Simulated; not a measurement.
# Tl4Pb2Hf2S8, PBE: a self-consistent calculation at fixed positions

Program: an electronic-structure code (development build), plane waves with its own PAW datasets. The cell matches entry 4337051 of the Crystallography Open Database, at 1.039 times its volume per atom.

## Input

Lengths are in Å, energies in eV and positions fractional. Keys for the starting density, mixing and convergence are left out.

```yaml
crystal:
  lattice:
    - [0.0, 8.330651, 0.0]
    - [7.833628, -4.165326, 0.0]
    - [2.242283, 0.0, -6.415518]
  atoms:
    - { symbol: Tl, position: [0.62371, 0.49846, 0.76947] }
    - { symbol: Tl, position: [0.12525, 0.50154, 0.73053] }
    - { symbol: Tl, position: [0.37629, 0.50154, 0.23053] }
    - { symbol: Tl, position: [0.87475, 0.49846, 0.26947] }
    - { symbol: Pb, position: [0.62321, 1.0, 0.75] }
    - { symbol: Pb, position: [0.37679, 1.0, 0.25] }
    - { symbol: Hf, position: [0.12089, 1.0, 0.75] }
    - { symbol: Hf, position: [0.87911, 1.0, 0.25] }
    - { symbol: S, position: [0.1977, 0.1916, 0.9972] }
    - { symbol: S, position: [0.0061, 0.8084, 0.5028] }
    - { symbol: S, position: [0.8023, 0.8084, 0.0028] }
    - { symbol: S, position: [0.9939, 0.1916, 0.4972] }
    - { symbol: S, position: [0.4434, 0.2138, 0.5362] }
    - { symbol: S, position: [0.2296, 0.7862, 0.9638] }
    - { symbol: S, position: [0.5566, 0.7862, 0.4638] }
    - { symbol: S, position: [0.7704, 0.2138, 0.0362] }
kpoints:
  mp_grid: { grid: [3, 3, 3], shift: [0.0, 0.5, 0.0] }
magnetization:
  spin_polarized: false
scf:
  occupations: { method: fermi_dirac }
  lower_state_search: "off"
hamiltonian:
  pseudopotentials: { kind: paw }
  xc: pbe
basis:
  ecutwfc: 420
```

## Result

- Free energy: -108263.0378 eV per cell, -6766.4399 eV per atom (its zero depends on the PAW datasets)
- Energy extrapolated to zero smearing: -108263.0375 eV per cell
- Valence electrons: 180
- k-points at the start of the run: 10
- Spin: not polarised

Electrons near each atom are the smooth valence density's integral over a sphere (radii in Å: Tl 1.40, Pb 1.40, Hf 1.40, S 1.32). The spheres may overlap, only waves up to 11 Å⁻¹ are summed, and the values aren't ionic charges.

| Atom | Electrons |
|---|---|
| Tl 1 | 11.15 |
| Tl 2 | 11.15 |
| Tl 3 | 11.15 |
| Tl 4 | 11.15 |
| Pb 5 | 11.84 |
| Pb 6 | 11.84 |
| Hf 7 | 23.84 |
| Hf 8 | 23.84 |
| S 9 | 5.35 |
| S 10 | 5.35 |
| S 11 | 5.35 |
| S 12 | 5.35 |
| S 13 | 5.29 |
| S 14 | 5.29 |
| S 15 | 5.29 |
| S 16 | 5.29 |

Long-wave Fourier components of the smooth valence density, as its integral over the cell times exp(-iG·r), in electrons:

| h k l | d, Å | Re | Im |
|---|---|---|---|
| 0 1 0 | 7.395 | 39.0 | 0.00 |
| 1 -1 0 | 7.258 | 22.3 | 0.00 |
| 1 0 0 | 7.258 | 22.3 | 0.00 |
| 1 0 1 | 5.247 | 18.2 | 0.00 |
| 1 -1 -1 | 5.247 | -18.2 | 0.00 |
| 1 0 -1 | 4.462 | -17.9 | 0.00 |
| 1 -1 1 | 4.462 | 17.9 | 0.00 |
| 1 1 0 | 4.243 | 16.9 | 0.00 |
| 1 -2 0 | 4.243 | 16.9 | 0.00 |
| 2 -1 0 | 4.165 | -0.62 | 0.00 |
| 1 1 1 | 4.117 | 18.8 | 0.00 |
| 1 -2 -1 | 4.117 | -18.8 | 0.00 |
| 0 2 0 | 3.697 | 66.6 | 0.00 |
| 2 -2 0 | 3.629 | 2.53 | 0.00 |

This state isn't known to be the ground state.
